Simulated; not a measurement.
# Nb2O8Tb2, PBE: a self-consistent calculation at fixed positions

Program: an electronic-structure code (development build), plane waves with its own PAW datasets. The cell matches entry 7230067 of the Crystallography Open Database, at 0.984 times its volume per atom.

## Input

Lengths are in Å, energies in eV and positions fractional. Keys for the starting density, mixing and convergence are left out.

```yaml
crystal:
  lattice:
    - [3.566838, 5.562337, 0.0]
    - [3.566838, -5.562337, 0.0]
    - [3.369635, 0.0, -3.865133]
  atoms:
    - { symbol: Nb, position: [0.10545, 0.89455, 0.75] }
    - { symbol: Nb, position: [0.89455, 0.10545, 0.25] }
    - { symbol: O, position: [0.7884, 0.7234, 0.2032] }
    - { symbol: O, position: [0.2766, 0.2116, 0.2968] }
    - { symbol: O, position: [0.2116, 0.2766, 0.7968] }
    - { symbol: O, position: [0.7234, 0.7884, 0.7032] }
    - { symbol: O, position: [0.0534, 0.6358, 0.6583] }
    - { symbol: O, position: [0.3642, 0.9466, 0.8417] }
    - { symbol: O, position: [0.9466, 0.3642, 0.3417] }
    - { symbol: O, position: [0.6358, 0.0534, 0.1583] }
    - { symbol: Tb, position: [0.62886, 0.37114, 0.75] }
    - { symbol: Tb, position: [0.37114, 0.62886, 0.25] }
kpoints:
  mp_grid: { grid: [4, 4, 5], shift: [0.0, 0.0, 0.0] }
magnetization:
  spin_polarized: false
scf:
  occupations: { method: fermi_dirac }
  lower_state_search: "off"
hamiltonian:
  pseudopotentials: { kind: paw }
  xc: pbe
basis:
  ecutwfc: 420
```

## Result

- Free energy: -33537.3504 eV per cell, -2794.7792 eV per atom (its zero depends on the PAW datasets)
- Energy extrapolated to zero smearing: -33536.5366 eV per cell
- Valence electrons: 112
- k-points at the start of the run: 27
- Spin: not polarised

Electrons near each atom are the smooth valence density's integral over a sphere (radii in Å: Nb 1.40, O 0.95, Tb 1.40). The spheres may overlap, only waves up to 11 Å⁻¹ are summed, and the values aren't ionic charges.

| Atom | Electrons |
|---|---|
| Nb 1 | 12.16 |
| Nb 2 | 12.16 |
| O 3 | 5.73 |
| O 4 | 5.73 |
| O 5 | 5.73 |
| O 6 | 5.73 |
| O 7 | 5.75 |
| O 8 | 5.75 |
| O 9 | 5.75 |
| O 10 | 5.75 |
| Tb 11 | 16.80 |
| Tb 12 | 16.80 |

Long-wave Fourier components of the smooth valence density, as its integral over the cell times exp(-iG·r), in electrons:

| h k l | d, Å | Re | Im |
|---|---|---|---|
| 1 -1 0 | 5.562 | 4.50 | 0.00 |
| 0 1 0 | 4.841 | -1.81 | 0.00 |
| 1 0 0 | 4.841 | -1.81 | 0.00 |
| 0 1 1 | 4.644 | 8.51 | 0.00 |
| 1 0 1 | 4.644 | -8.51 | 0.00 |
| 1 -1 1 | 3.174 | 38.4 | 0.00 |
| 1 -1 -1 | 3.174 | -38.4 | 0.00 |
| 1 -2 0 | 3.053 | 5.57 | 0.00 |
| 2 -1 0 | 3.053 | 5.57 | 0.00 |
| 1 -2 -1 | 3.001 | 0.67 | 0.00 |
| 2 -1 1 | 3.001 | -0.67 | 0.00 |
| 0 2 1 | 3.000 | -35.7 | 0.00 |
| 2 0 1 | 3.000 | 35.7 | 0.00 |
| 2 -2 0 | 2.781 | -12.1 | 0.00 |

This state isn't known to be the ground state.
